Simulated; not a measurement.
# FeAlF5, r2SCAN +U: a self-consistent calculation at fixed positions

Program: an electronic-structure code (development build), plane waves with its own PAW datasets. The cell is strained, with displaced atoms. It was generated, and needn't be a real material.

## Input

Lengths are in Å, energies in eV and positions fractional. Keys for the starting density, mixing and convergence are left out.

```yaml
crystal:
  lattice:
    - [-0.006601, 0.003696, 3.586189]
    - [3.728936, -3.112017, 1.78298]
    - [3.750446, 3.129873, -1.796765]
  atoms:
    - { symbol: Fe, position: [0.991344, 0.999299, 0.001822] }
    - { symbol: Al, position: [0.003958, 0.494067, 0.498826] }
    - { symbol: F, position: [0.984315, 0.747022, 0.743129] }
    - { symbol: F, position: [0.997617, 0.258456, 0.250422] }
    - { symbol: F, position: [0.503943, 0.498398, 0.499352] }
    - { symbol: F, position: [0.712753, 0.791696, 0.212452] }
    - { symbol: F, position: [0.291998, 0.209108, 0.787582] }
kpoints:
  mp_grid: { grid: [6, 4, 4], shift: [0.0, 0.5, 0.0] }
magnetization:
  spin_polarized: true
scf:
  occupations: { method: fermi_dirac }
hamiltonian:
  pseudopotentials: { kind: paw }
  xc: r2scan
  hubbard:
    projectors: all-electron-ortho-atomic
    sites: [{ species: Fe, l: d, u_eff: 4.18 }]
basis:
  ecutwfc: 500
```

## Result

- Free energy: -9082.5103 eV per cell, -1297.5015 eV per atom (its zero depends on the PAW datasets)
- Energy extrapolated to zero smearing: -9082.5103 eV per cell
- Valence electrons: 54
- k-points at the start of the run: 48
- Spin: collinear
- Total spin moment of the cell: about 4.0 μB

Electrons near each atom are the smooth valence density's integral over a sphere (radii in Å: Fe 1.40, Al 1.40, F 0.96). The spheres may overlap, only waves up to 11 Å⁻¹ are summed, and the values aren't ionic charges. The spin moments are the program's own, from other spheres that don't overlap.

| Atom | Electrons | Spin moment, μB |
|---|---|---|
| Fe 1 | 15.31 | 3.39 |
| Al 2 | 4.53 | 0.00 |
| F 3 | 6.81 | 0.04 |
| F 4 | 6.83 | 0.04 |
| F 5 | 6.86 | 0.00 |
| F 6 | 6.80 | 0.03 |
| F 7 | 6.81 | 0.03 |

Eigenvalues of the Hubbard occupation matrices (spin up; spin down):

- Fe 1 3d: 0.99 1.00 1.00 1.00 1.00; 0.03 0.03 0.04 0.09 0.99

Long-wave Fourier components of the smooth valence density, as its integral over the cell times exp(-iG·r), in electrons:

| h k l | d, Å | Re | Im |
|---|---|---|---|
| 0 0 1 | 4.805 | 8.47 | -0.19 |
| 0 1 0 | 4.783 | 8.59 | -0.04 |
| 0 1 1 | 3.740 | 19.2 | -0.03 |
| 1 0 -1 | 3.238 | 5.65 | 0.80 |
| 1 1 0 | 3.229 | 4.54 | 0.76 |
| 0 1 -1 | 3.123 | 18.8 | -0.17 |
| 1 0 0 | 3.113 | 14.7 | 1.43 |
| 1 1 -1 | 3.107 | 14.7 | 1.18 |
| 0 0 2 | 2.403 | -3.36 | -0.57 |
| 1 0 -2 | 2.397 | -6.49 | 0.80 |
| 1 -1 -1 | 2.393 | -6.92 | 0.30 |
| 1 1 1 | 2.391 | -6.41 | 0.00 |
| 0 2 0 | 2.391 | -3.12 | 0.57 |
| 1 2 0 | 2.383 | -6.81 | 0.50 |

This state isn't known to be the ground state.
